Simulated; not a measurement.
# B2Be4O6F2, PBE: a self-consistent calculation at fixed positions

Program: an electronic-structure code (development build), plane waves with its own PAW datasets. The cell is strained, with displaced atoms. It was generated, and needn't be a real material.

## Input

Lengths are in Å, energies in eV and positions fractional. Keys for the starting density, mixing and convergence are left out.

```yaml
crystal:
  lattice:
    - [4.525975, -0.002143, -0.036169]
    - [-2.264843, 3.943436, 0.030795]
    - [-2.331331, 1.342676, 8.469602]
  atoms:
    - { symbol: B, position: [0.760932, 0.263903, 0.247393] }
    - { symbol: B, position: [0.244499, 0.758606, 0.747959] }
    - { symbol: Be, position: [0.442634, 0.563116, 0.314164] }
    - { symbol: Be, position: [0.057557, 0.932568, 0.179163] }
    - { symbol: Be, position: [0.547243, 0.427477, 0.685364] }
    - { symbol: Be, position: [0.940013, 0.045397, 0.817569] }
    - { symbol: O, position: [0.066822, 0.25134, 0.262565] }
    - { symbol: O, position: [0.753746, 0.559416, 0.252481] }
    - { symbol: O, position: [0.433361, 0.943164, 0.250745] }
    - { symbol: O, position: [0.921627, 0.749269, 0.753761] }
    - { symbol: O, position: [0.247757, 0.45193, 0.744405] }
    - { symbol: O, position: [0.542173, 0.024903, 0.738073] }
    - { symbol: F, position: [0.492231, 0.491804, 0.498019] }
    - { symbol: F, position: [0.003751, 0.980612, 0.004808] }
kpoints:
  mp_grid: { grid: [5, 5, 2], shift: [0.0, 0.0, 0.5] }
magnetization:
  spin_polarized: false
scf:
  occupations: { method: fermi_dirac }
  lower_state_search: "off"
hamiltonian:
  pseudopotentials: { kind: paw }
  xc: pbe
basis:
  ecutwfc: 420
```

## Result

- Free energy: -5722.0178 eV per cell, -408.7156 eV per atom (its zero depends on the PAW datasets)
- Energy extrapolated to zero smearing: -5722.0178 eV per cell
- Valence electrons: 64
- k-points at the start of the run: 25
- Spin: not polarised

Electrons near each atom are the smooth valence density's integral over a sphere (radii in Å: B 1.15, Be 1.31, O 0.95, F 0.96). The spheres may overlap, only waves up to 11 Å⁻¹ are summed, and the values aren't ionic charges.

| Atom | Electrons |
|---|---|
| B 1 | 4.93 |
| B 2 | 5.27 |
| Be 3 | 4.56 |
| Be 4 | 4.76 |
| Be 5 | 4.09 |
| Be 6 | 4.35 |
| O 7 | 5.95 |
| O 8 | 5.98 |
| O 9 | 5.90 |
| O 10 | 5.94 |
| O 11 | 5.94 |
| O 12 | 6.02 |
| F 13 | 6.82 |
| F 14 | 6.84 |

Long-wave Fourier components of the smooth valence density, as the integral over the cell of the density times exp(-iG·r), in electrons:

| h k l | d, Å | Re | Im |
|---|---|---|---|
| 0 0 1 | 8.446 | -1.05 | -0.32 |
| 0 0 2 | 4.223 | -25.0 | -0.21 |
| 0 1 0 | 3.892 | 0.07 | 1.88 |
| 1 -1 -1 | 3.890 | 1.48 | -1.48 |
| 1 0 0 | 3.871 | -0.12 | -0.94 |
| 0 1 1 | 3.771 | 6.80 | 1.97 |
| 1 0 -1 | 3.759 | 8.97 | 1.04 |
| 1 -1 0 | 3.732 | 8.64 | -0.59 |
| 1 -1 -2 | 3.363 | 16.5 | -2.05 |
| 0 1 -1 | 3.337 | 18.0 | 1.33 |
| 1 0 1 | 3.320 | 16.5 | -0.17 |
| 0 1 2 | 3.122 | 0.17 | -1.90 |
| 1 0 -2 | 3.119 | 0.26 | -1.02 |
| 1 -1 1 | 3.079 | -1.02 | -1.49 |

This state isn't known to be the ground state.
